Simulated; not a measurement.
# BPd3Ca, a composed functional: a self-consistent calculation at fixed positions

Program: an electronic-structure code (development build), plane waves with its own PAW datasets. The cell is a known structure type with other elements put in, at an estimated volume. It was generated, and needn't be a real material.

## Input

Lengths are in Å, energies in eV and positions fractional. Keys for the starting density, mixing and convergence are left out.

```yaml
crystal:
  lattice:
    - [4.089038, 0.0, 0.0]
    - [0.0, 4.089038, 0.0]
    - [0.0, 0.0, 4.089038]
  atoms:
    - { symbol: B, position: [0.5, 0.5, 0.5] }
    - { symbol: Pd, position: [0.0, 0.5, 0.5], spin: 1.0 }
    - { symbol: Pd, position: [0.5, 0.0, 0.5], spin: 1.0 }
    - { symbol: Pd, position: [0.5, 0.5, 0.0], spin: 1.0 }
    - { symbol: Ca, position: [0.0, 0.0, 0.0] }
kpoints:
  mp_grid: { grid: [3, 3, 3], shift: [0, 0, 0] }
magnetization:
  spin_polarized: true
scf:
  occupations: { method: fermi_dirac }
hamiltonian:
  pseudopotentials: { kind: paw }
  xc:
    exchange: pbe
    correlation: pbe
    exx: [{ coeff: 0.337, omega: 0.79 }, { coeff: 0.129 }]
basis:
  ecutwfc: 420
```

## Result

The hybrid ran on the mesh above. Its free energy and density were then corrected to a 5×5×5 mesh, by adding the change that a PBE run showed between the two meshes.

- Free energy: -22904.3034 eV per cell, -4580.8607 eV per atom (its zero depends on the PAW datasets)
- Valence electrons: 67
- k-points at the start of the run: 4
- Spin: collinear, with every site's spin moment under 0.01 μB

Electrons near each atom are the smooth valence density's integral over a sphere (radii in Å: B 1.15, Pd 1.40, Ca 1.40). The spheres may overlap, only waves up to 11 Å⁻¹ are summed, and the values aren't ionic charges.

| Atom | Electrons |
|---|---|
| B 1 | 3.53 |
| Pd 2 | 17.75 |
| Pd 3 | 17.75 |
| Pd 4 | 17.75 |
| Ca 5 | 8.69 |

Long-wave Fourier components of the smooth valence density, as its integral over the cell times exp(-iG·r), in electrons:

| h k l | d, Å | Re | Im |
|---|---|---|---|
| 0 0 1 | 4.089 | -9.04 | 0.00 |
| 0 1 0 | 4.089 | -9.04 | 0.00 |
| 1 0 0 | 4.089 | -9.04 | 0.00 |
| 0 1 1 | 2.891 | -4.66 | 0.00 |
| 0 1 -1 | 2.891 | -4.66 | 0.00 |
| 1 0 1 | 2.891 | -4.66 | 0.00 |
| 1 0 -1 | 2.891 | -4.66 | 0.00 |
| 1 1 0 | 2.891 | -4.66 | 0.00 |
| 1 -1 0 | 2.891 | -4.66 | 0.00 |
| 1 1 1 | 2.361 | 31.3 | 0.00 |
| 1 1 -1 | 2.361 | 31.3 | 0.00 |
| 1 -1 1 | 2.361 | 31.3 | 0.00 |
| 1 -1 -1 | 2.361 | 31.3 | 0.00 |
| 0 0 2 | 2.045 | 27.1 | 0.00 |

This state isn't known to be the ground state.
